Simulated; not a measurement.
# MoK4As2, r2SCAN with spin-orbit coupling: a self-consistent calculation at fixed positions

Program: an electronic-structure code (development build), plane waves with its own PAW datasets. The cell is a known structure type with other elements put in, at an estimated volume. It was generated, and needn't be a real material.

## Input

Lengths are in Å, energies in eV and positions fractional. Keys for the starting density, mixing and convergence are left out.

```yaml
crystal:
  lattice:
    - [2.851513, 4.938965, 0.0]
    - [-2.851513, 4.938965, 0.0]
    - [0.0, -3.29264, 8.6338]
  atoms:
    - { symbol: Mo, position: [0.0, 0.0, 0.0] }
    - { symbol: K, position: [0.37615, 0.37615, 0.12845] }
    - { symbol: K, position: [0.62385, 0.62385, 0.87155] }
    - { symbol: As, position: [0.07985, 0.07985, 0.23955] }
    - { symbol: As, position: [0.92015, 0.92015, 0.76045] }
    - { symbol: K, position: [0.20833, 0.20833, 0.62499] }
    - { symbol: K, position: [0.79167, 0.79167, 0.37501] }
kpoints:
  mp_grid: { grid: [4, 4, 2], shift: [0.5, 0.5, 0.5] }
magnetization:
  noncollinear: true
  spin_orbit: true
scf:
  occupations: { method: fermi_dirac }
hamiltonian:
  pseudopotentials: { kind: paw_fr }
  xc: r2scan
basis:
  ecutwfc: 500
```

## Result

- Free energy: -20850.5539 eV per cell, -2978.6506 eV per atom (its zero depends on the PAW datasets)
- Energy extrapolated to zero smearing: -20850.4866 eV per cell
- Valence electrons: 80
- k-points at the start of the run: 10
- Spin: spinor wavefunctions, with every site's spin moment under 0.01 μB

Electrons near each atom are the smooth valence density's integral over a sphere (radii in Å: Mo 1.40, K 1.40, As 1.40). The spheres may overlap, only waves up to 11 Å⁻¹ are summed, and the values aren't ionic charges.

| Atom | Electrons |
|---|---|
| Mo 1 | 13.22 |
| K 2 | 7.86 |
| K 3 | 7.86 |
| As 4 | 14.61 |
| As 5 | 14.61 |
| K 6 | 7.83 |
| K 7 | 7.83 |

Long-wave Fourier components of the smooth valence density, as its integral over the cell times exp(-iG·r), in electrons:

| h k l | d, Å | Re | Im |
|---|---|---|---|
| 0 0 1 | 8.634 | 14.7 | 0.00 |
| 0 1 0 | 4.852 | 27.4 | 0.00 |
| 1 0 0 | 4.852 | 27.4 | 0.00 |
| 1 1 -1 | 4.852 | 27.3 | 0.00 |
| 0 1 -1 | 4.615 | 12.8 | 0.00 |
| 1 0 -1 | 4.615 | 12.8 | 0.00 |
| 1 1 0 | 4.615 | 12.8 | 0.00 |
| 0 0 2 | 4.317 | -14.6 | 0.00 |
| 1 0 1 | 3.927 | -6.59 | 0.00 |
| 1 1 -2 | 3.927 | -6.61 | 0.00 |
| 0 1 1 | 3.927 | -6.59 | 0.00 |
| 0 1 -2 | 3.575 | 10.5 | 0.00 |
| 1 0 -2 | 3.575 | 10.5 | 0.00 |
| 1 1 1 | 3.575 | 10.5 | 0.00 |

A later search on this cell and these settings reached a state 106 meV per atom lower, so the state above isn't the ground state.
